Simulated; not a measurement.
# Na2Al2Y, PBEsol: a self-consistent calculation at fixed positions

Program: an electronic-structure code (development build), plane waves with its own PAW datasets. The cell is a known structure type with other elements put in, at an estimated volume, with no exact symmetry. It was generated, and needn't be a real material.

## Input

Lengths are in Å, energies in eV and positions fractional. Keys for the starting density, mixing and convergence are left out.

```yaml
crystal:
  lattice:
    - [4.63483473, 0.0600947, 0.05862214]
    - [-2.26537299, 3.9243335, -0.07415471]
    - [0.09196472, -0.08123196, 7.06067774]
  atoms:
    - { symbol: Na, position: [0.332191, 0.679064, 0.257027] }
    - { symbol: Na, position: [0.649061, 0.334652, 0.73147] }
    - { symbol: Al, position: [0.34523, 0.661241, 0.647297] }
    - { symbol: Al, position: [0.66365, 0.325645, 0.352839] }
    - { symbol: "Y", position: [0.995322, 0.000813, 0.006059] }
kpoints:
  mp_grid: { grid: [5, 5, 3], shift: [0.5, 0.5, 0.5] }
magnetization:
  spin_polarized: false
scf:
  occupations: { method: fermi_dirac }
  lower_state_search: "off"
hamiltonian:
  pseudopotentials: { kind: paw }
  xc: pbesol
basis:
  ecutwfc: 420
```

## Result

- Free energy: -7792.1104 eV per cell, -1558.4221 eV per atom (its zero depends on the PAW datasets)
- Energy extrapolated to zero smearing: -7792.0314 eV per cell
- Valence electrons: 35
- k-points at the start of the run: 38
- Spin: not polarised

Electrons near each atom are the smooth valence density's integral over a sphere (radii in Å: Na 1.40, Al 1.40, Y 1.40). The spheres may overlap, only waves up to 11 Å⁻¹ are summed, and the values aren't ionic charges.

| Atom | Electrons |
|---|---|
| Na 1 | 8.58 |
| Na 2 | 8.58 |
| Al 3 | 1.80 |
| Al 4 | 1.81 |
| Y 5 | 8.72 |

Long-wave Fourier components of the smooth valence density, as its integral over the cell times exp(-iG·r), in electrons:

| h k l | d, Å | Re | Im |
|---|---|---|---|
| 0 0 1 | 7.058 | 5.16 | -0.41 |
| 1 0 0 | 4.044 | -2.45 | -0.22 |
| 0 1 0 | 3.953 | -1.25 | 0.20 |
| 1 -1 0 | 3.951 | -1.39 | -0.41 |
| 0 0 2 | 3.529 | -8.20 | -1.47 |
| 1 0 1 | 3.525 | -3.43 | -1.16 |
| 1 -1 1 | 3.499 | 17.9 | 1.81 |
| 1 0 -1 | 3.492 | 17.7 | 0.71 |
| 0 1 -1 | 3.483 | -4.23 | 1.20 |
| 0 1 1 | 3.415 | 17.9 | -0.38 |
| 1 -1 -1 | 3.399 | -4.33 | -0.45 |
| 1 -1 2 | 2.678 | 9.11 | 0.51 |
| 1 0 2 | 2.673 | 12.7 | 0.89 |
| 0 1 -2 | 2.663 | 11.9 | -0.56 |

This state isn't known to be the ground state.
